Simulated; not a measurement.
# GeCs2F6, a composed functional: a self-consistent calculation at fixed positions

Program: an electronic-structure code (development build), plane waves with its own PAW datasets. The cell is strained, with displaced atoms. It was generated, and needn't be a real material.

## Input

Lengths are in Å, energies in eV and positions fractional. Keys for the starting density, mixing and convergence are left out.

```yaml
crystal:
  lattice:
    - [-0.022012, 4.512385, 4.435801]
    - [4.646055, 0.004031, 4.409758]
    - [4.534265, 4.374552, 0.115821]
  atoms:
    - { symbol: Ge, position: [0.006145, 0.991824, 0.998768] }
    - { symbol: Cs, position: [0.249876, 0.252648, 0.247296] }
    - { symbol: Cs, position: [0.754833, 0.745841, 0.744079] }
    - { symbol: F, position: [0.800687, 0.197056, 0.196446] }
    - { symbol: F, position: [0.206325, 0.794252, 0.193551] }
    - { symbol: F, position: [0.204019, 0.798664, 0.794282] }
    - { symbol: F, position: [0.802107, 0.191133, 0.79996] }
    - { symbol: F, position: [0.201601, 0.196569, 0.79694] }
    - { symbol: F, position: [0.804535, 0.798897, 0.200295] }
kpoints:
  mp_grid: { grid: [4, 4, 4], shift: [0.5, 0.5, 0.0] }
magnetization:
  spin_polarized: false
scf:
  occupations: { method: fermi_dirac }
  lower_state_search: "off"
hamiltonian:
  pseudopotentials: { kind: paw }
  xc: { exchange: { rpbe: 0.56, slater: 0.44 }, correlation: pbe }
total_charge: -1
basis:
  ecutwfc: 420
```

## Result

- Free energy: -20191.6359 eV per cell, -2243.5151 eV per atom (its zero depends on the PAW datasets)
- Energy extrapolated to zero smearing: -20191.6129 eV per cell
- Valence electrons: 75
- k-points at the start of the run: 32
- Spin: not polarised

Electrons near each atom are the smooth valence density's integral over a sphere (radii in Å: Ge 1.40, Cs 1.40, F 0.96). The spheres may overlap, only waves up to 11 Å⁻¹ are summed, and the values aren't ionic charges.

| Atom | Electrons |
|---|---|
| Ge 1 | 15.92 |
| Cs 2 | 6.71 |
| Cs 3 | 6.71 |
| F 4 | 6.73 |
| F 5 | 6.78 |
| F 6 | 6.74 |
| F 7 | 6.76 |
| F 8 | 6.78 |
| F 9 | 6.80 |

Long-wave Fourier components of the smooth valence density, as its integral over the cell times exp(-iG·r), in electrons:

| h k l | d, Å | Re | Im |
|---|---|---|---|
| 1 0 0 | 5.228 | 23.8 | -0.69 |
| 1 1 1 | 5.197 | 24.4 | 0.53 |
| 0 1 0 | 5.182 | 23.8 | 0.88 |
| 0 0 1 | 5.016 | 23.5 | 0.33 |
| 0 1 1 | 4.599 | 15.8 | 1.02 |
| 1 0 1 | 4.438 | 16.0 | -0.36 |
| 1 1 0 | 4.362 | 16.1 | 0.52 |
| 1 -1 0 | 3.243 | 9.65 | -0.47 |
| 1 2 1 | 3.198 | 9.82 | 1.28 |
| 2 1 1 | 3.163 | 9.58 | 0.00 |
| 1 1 2 | 3.147 | 9.46 | -0.35 |
| 1 0 -1 | 3.133 | 9.14 | -0.59 |
| 0 1 -1 | 3.062 | 9.16 | -0.17 |
| 0 2 1 | 2.781 | 7.49 | 1.03 |

This state isn't known to be the ground state.
